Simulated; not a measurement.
# B2Sn2O10Ca2, PBE: a self-consistent calculation at fixed positions

Program: an electronic-structure code (development build), plane waves with its own PAW datasets. The cell is a known structure type with other elements put in, at an estimated volume. It was generated, and needn't be a real material.

## Input

Lengths are in Å, energies in eV and positions fractional. Keys for the starting density, mixing and convergence are left out.

```yaml
crystal:
  lattice:
    - [-7.018287, 0.0, 0.0]
    - [-1.299684, -4.371581, 3.003403]
    - [-1.299684, 4.371581, 3.003403]
  atoms:
    - { symbol: B, position: [0.25, 0.8165, 0.1835] }
    - { symbol: B, position: [0.75, 0.1835, 0.8165] }
    - { symbol: Sn, position: [0.5, 0.5, 0.5] }
    - { symbol: Sn, position: [0.0, 0.5, 0.5] }
    - { symbol: O, position: [0.25, 0.4133, 0.5867] }
    - { symbol: O, position: [0.75, 0.5867, 0.4133] }
    - { symbol: O, position: [0.0875, 0.1084, 0.2426] }
    - { symbol: O, position: [0.4125, 0.7574, 0.8916] }
    - { symbol: O, position: [0.9125, 0.8916, 0.7574] }
    - { symbol: O, position: [0.5875, 0.2426, 0.1084] }
    - { symbol: O, position: [0.6276, 0.18, 0.6028] }
    - { symbol: O, position: [0.8724, 0.3972, 0.82] }
    - { symbol: O, position: [0.3724, 0.82, 0.3972] }
    - { symbol: O, position: [0.1276, 0.6028, 0.18] }
    - { symbol: Ca, position: [0.75, 0.8383, 0.1617] }
    - { symbol: Ca, position: [0.25, 0.1617, 0.8383] }
kpoints:
  mp_grid: { grid: [3, 4, 4], shift: [0.5, 0.0, 0.0] }
magnetization:
  spin_polarized: false
scf:
  occupations: { method: cold, width: 0.1608 }
  lower_state_search: "off"
hamiltonian:
  pseudopotentials: { kind: paw }
  xc: pbe
basis:
  ecutwfc: 420
```

## Result

- Free energy: -21673.2870 eV per cell, -1354.5804 eV per atom (its zero depends on the PAW datasets)
- Energy extrapolated to zero smearing: -21673.3091 eV per cell
- Valence electrons: 114
- k-points at the start of the run: 17
- Spin: not polarised

Electrons near each atom are the smooth valence density's integral over a sphere (radii in Å: B 1.15, Sn 1.40, O 0.95, Ca 1.40). The spheres may overlap, only waves up to 11 Å⁻¹ are summed, and the values aren't ionic charges.

| Atom | Electrons |
|---|---|
| B 1 | 3.56 |
| B 2 | 3.56 |
| Sn 3 | 13.13 |
| Sn 4 | 13.13 |
| O 5 | 5.84 |
| O 6 | 5.84 |
| O 7 | 5.69 |
| O 8 | 5.69 |
| O 9 | 5.69 |
| O 10 | 5.69 |
| O 11 | 5.73 |
| O 12 | 5.73 |
| O 13 | 5.73 |
| O 14 | 5.73 |
| Ca 15 | 8.59 |
| Ca 16 | 8.59 |

Long-wave Fourier components of the smooth valence density, as its integral over the cell times exp(-iG·r), in electrons:

| h k l | d, Å | Re | Im |
|---|---|---|---|
| 0 0 1 | 4.951 | -16.5 | 0.00 |
| 0 1 0 | 4.951 | -16.5 | 0.00 |
| 1 0 1 | 4.747 | 3.61 | 0.00 |
| 1 1 0 | 4.747 | -3.61 | 0.00 |
| 0 1 -1 | 4.372 | 11.9 | 0.00 |
| 1 1 -1 | 3.617 | 0.50 | 0.00 |
| 1 -1 1 | 3.617 | -0.50 | 0.00 |
| 1 0 -1 | 3.421 | 1.40 | 0.00 |
| 1 -1 0 | 3.421 | -1.40 | 0.00 |
| 2 0 1 | 3.225 | -29.0 | 0.00 |
| 2 1 0 | 3.225 | -29.0 | 0.00 |
| 2 0 0 | 3.220 | 0.95 | 0.00 |
| 0 1 1 | 3.003 | 31.6 | 0.00 |
| 2 1 1 | 2.827 | -6.41 | 0.00 |

This state isn't known to be the ground state.
